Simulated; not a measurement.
# Sn16Nb8, r2SCAN: a self-consistent calculation at fixed positions

Program: an electronic-structure code (development build), plane waves with its own PAW datasets. The cell is a crystal's, with a point defect. It was generated, and needn't be a real material.

## Input

Lengths are in Å, energies in eV and positions fractional. Keys for the starting density, mixing and convergence are left out.

```yaml
crystal:
  lattice:
    - [-4.814238, 2.783884, 0.005717]
    - [-0.02904, -2.815426, 9.704486]
    - [4.793471, 8.315203, -0.053577]
  atoms:
    - { symbol: Sn, position: [0.260877, 0.99662, 0.570297] }
    - { symbol: Sn, position: [0.717259, 0.998652, 0.083756] }
    - { symbol: Sn, position: [0.25112, 0.002613, 0.906893] }
    - { symbol: Sn, position: [0.790195, 0.007109, 0.417934] }
    - { symbol: Sn, position: [0.117534, 0.498137, 0.303342] }
    - { symbol: Sn, position: [0.622322, 0.49354, 0.786331] }
    - { symbol: Sn, position: [0.1495, 0.496058, 0.974615] }
    - { symbol: Sn, position: [0.59865, 0.506361, 0.453674] }
    - { symbol: Nb, position: [0.035003, 0.253405, 0.06182] }
    - { symbol: Nb, position: [0.579467, 0.274771, 0.559417] }
    - { symbol: Nb, position: [0.444537, 0.749298, 0.425129] }
    - { symbol: Nb, position: [0.926397, 0.756977, 0.951878] }
    - { symbol: Nb, position: [0.309145, 0.229377, 0.821678] }
    - { symbol: Nb, position: [0.815383, 0.254418, 0.309425] }
    - { symbol: Sn, position: [0.418259, 0.737608, 0.92977] }
    - { symbol: Nb, position: [0.921043, 0.749516, 0.427532] }
    - { symbol: Nb, position: [0.20166, 0.843928, 0.184218] }
    - { symbol: Sn, position: [0.699547, 0.830694, 0.68952] }
    - { symbol: Sn, position: [0.283762, 0.153984, 0.296563] }
    - { symbol: Sn, position: [0.798296, 0.171644, 0.774513] }
    - { symbol: Sn, position: [0.178649, 0.661119, 0.657178] }
    - { symbol: Sn, position: [0.673248, 0.670106, 0.16273] }
    - { symbol: Sn, position: [0.085027, 0.324599, 0.589662] }
    - { symbol: Sn, position: [0.551091, 0.321351, 0.082704] }
kpoints:
  mp_grid: { grid: [3, 2, 2], shift: [0.5, 0.0, 0.5] }
magnetization:
  spin_polarized: false
scf:
  occupations: { method: fermi_dirac }
  lower_state_search: "off"
hamiltonian:
  pseudopotentials: { kind: paw }
  xc: r2scan
basis:
  ecutwfc: 500
```

## Result

- Free energy: -133123.8513 eV per cell, -5546.8271 eV per atom (its zero depends on the PAW datasets)
- Energy extrapolated to zero smearing: -133123.6324 eV per cell
- Valence electrons: 328
- k-points at the start of the run: 6
- Spin: not polarised

Electrons near each atom are the smooth valence density's integral over a sphere (radii in Å: Sn 1.40, Nb 1.40). The spheres may overlap, only waves up to 11 Å⁻¹ are summed, and the values aren't ionic charges.

| Atom | Electrons |
|---|---|
| Sn 1 | 12.33 |
| Sn 2 | 12.34 |
| Sn 3 | 12.38 |
| Sn 4 | 12.32 |
| Sn 5 | 12.39 |
| Sn 6 | 12.33 |
| Sn 7 | 12.32 |
| Sn 8 | 12.41 |
| Nb 9 | 11.51 |
| Nb 10 | 11.54 |
| Nb 11 | 11.54 |
| Nb 12 | 11.55 |
| Nb 13 | 11.55 |
| Nb 14 | 11.52 |
| Sn 15 | 12.61 |
| Nb 16 | 11.55 |
| Nb 17 | 11.26 |
| Sn 18 | 12.33 |
| Sn 19 | 12.36 |
| Sn 20 | 12.39 |
| Sn 21 | 12.31 |
| Sn 22 | 12.43 |
| Sn 23 | 12.39 |
| Sn 24 | 12.41 |

Long-wave Fourier components of the smooth valence density, as its integral over the cell times exp(-iG·r), in electrons:

| h k l | d, Å | Re | Im |
|---|---|---|---|
| 0 1 0 | 9.692 | 0.40 | -1.46 |
| 0 0 1 | 9.293 | -1.31 | -1.94 |
| 0 1 -1 | 7.746 | -0.07 | 0.65 |
| 0 1 1 | 5.999 | 3.06 | 0.78 |
| 1 0 0 | 5.506 | -3.37 | -1.56 |
| 1 -1 0 | 5.104 | 4.83 | 4.63 |
| 0 2 0 | 4.846 | -35.4 | -2.05 |
| 0 2 -1 | 4.820 | -3.67 | 2.07 |
| 1 0 -1 | 4.809 | -5.86 | -1.17 |
| 1 -1 1 | 4.677 | 5.59 | 6.53 |
| 0 1 -2 | 4.670 | 9.14 | 15.5 |
| 1 0 1 | 4.668 | 10.6 | -18.9 |
| 0 0 2 | 4.646 | 17.8 | 8.54 |
| 1 1 0 | 4.523 | 3.10 | -3.59 |

This state isn't known to be the ground state.
